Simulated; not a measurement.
# Na3SO4F, PBE: a self-consistent calculation at fixed positions

Program: an electronic-structure code (development build), plane waves with its own PAW datasets. The cell matches entry 9000296 of the Crystallography Open Database, at 1.022 times its volume per atom.

## Input

Lengths are in Å, energies in eV and positions fractional. Keys for the starting density, mixing and convergence are left out.

```yaml
crystal:
  lattice:
    - [4.881821, 0.0, 0.0]
    - [-0.153345, 4.879413, 0.0]
    - [-0.153345, -0.158241, 4.876844]
  atoms:
    - { symbol: Na, position: [0.5, 0.5, 0.0] }
    - { symbol: Na, position: [0.0, 0.5, 0.5] }
    - { symbol: Na, position: [0.5, 0.0, 0.5] }
    - { symbol: S, position: [0.496, 0.496, 0.496] }
    - { symbol: O, position: [0.315, 0.315, 0.315] }
    - { symbol: O, position: [0.671, 0.671, 0.325] }
    - { symbol: O, position: [0.325, 0.671, 0.671] }
    - { symbol: O, position: [0.671, 0.325, 0.671] }
    - { symbol: F, position: [0.0, 0.0, 0.0] }
kpoints:
  mp_grid: { grid: [4, 4, 4], shift: [0.5, 0.5, 0.5] }
magnetization:
  spin_polarized: false
scf:
  occupations: { method: fermi_dirac }
  lower_state_search: "off"
hamiltonian:
  pseudopotentials: { kind: paw }
  xc: pbe
basis:
  ecutwfc: 420
```

## Result

- Free energy: -8437.4817 eV per cell, -937.4980 eV per atom (its zero depends on the PAW datasets)
- Energy extrapolated to zero smearing: -8437.4817 eV per cell
- Valence electrons: 64
- k-points at the start of the run: 10
- Spin: not polarised

Electrons near each atom are the smooth valence density's integral over a sphere (radii in Å: Na 1.40, S 1.32, O 0.95, F 0.96). The spheres may overlap, only waves up to 11 Å⁻¹ are summed, and the values aren't ionic charges.

| Atom | Electrons |
|---|---|
| Na 1 | 9.36 |
| Na 2 | 9.36 |
| Na 3 | 9.36 |
| S 4 | 10.40 |
| O 5 | 6.01 |
| O 6 | 6.03 |
| O 7 | 6.03 |
| O 8 | 6.03 |
| F 9 | 6.63 |

Long-wave Fourier components of the smooth valence density, as the integral over the cell of the density times exp(-iG·r), in electrons:

| h k l | d, Å | Re | Im |
|---|---|---|---|
| 1 0 0 | 4.877 | -14.9 | -0.36 |
| 0 0 1 | 4.877 | -14.9 | -0.36 |
| 0 1 0 | 4.877 | -14.9 | -0.36 |
| 0 1 -1 | 3.506 | 6.17 | 0.00 |
| 1 0 -1 | 3.506 | 6.17 | 0.00 |
| 1 -1 0 | 3.506 | 6.17 | 0.00 |
| 1 0 1 | 3.394 | 5.50 | -0.13 |
| 1 1 0 | 3.394 | 5.50 | -0.13 |
| 0 1 1 | 3.394 | 5.50 | -0.13 |
| 1 1 -1 | 2.847 | 21.6 | -12.3 |
| 1 -1 1 | 2.847 | 21.6 | -12.3 |
| 1 -1 -1 | 2.847 | 21.6 | 12.3 |
| 1 1 1 | 2.729 | 20.3 | 12.3 |
| 2 0 0 | 2.438 | 15.5 | -0.44 |

This state isn't known to be the ground state.
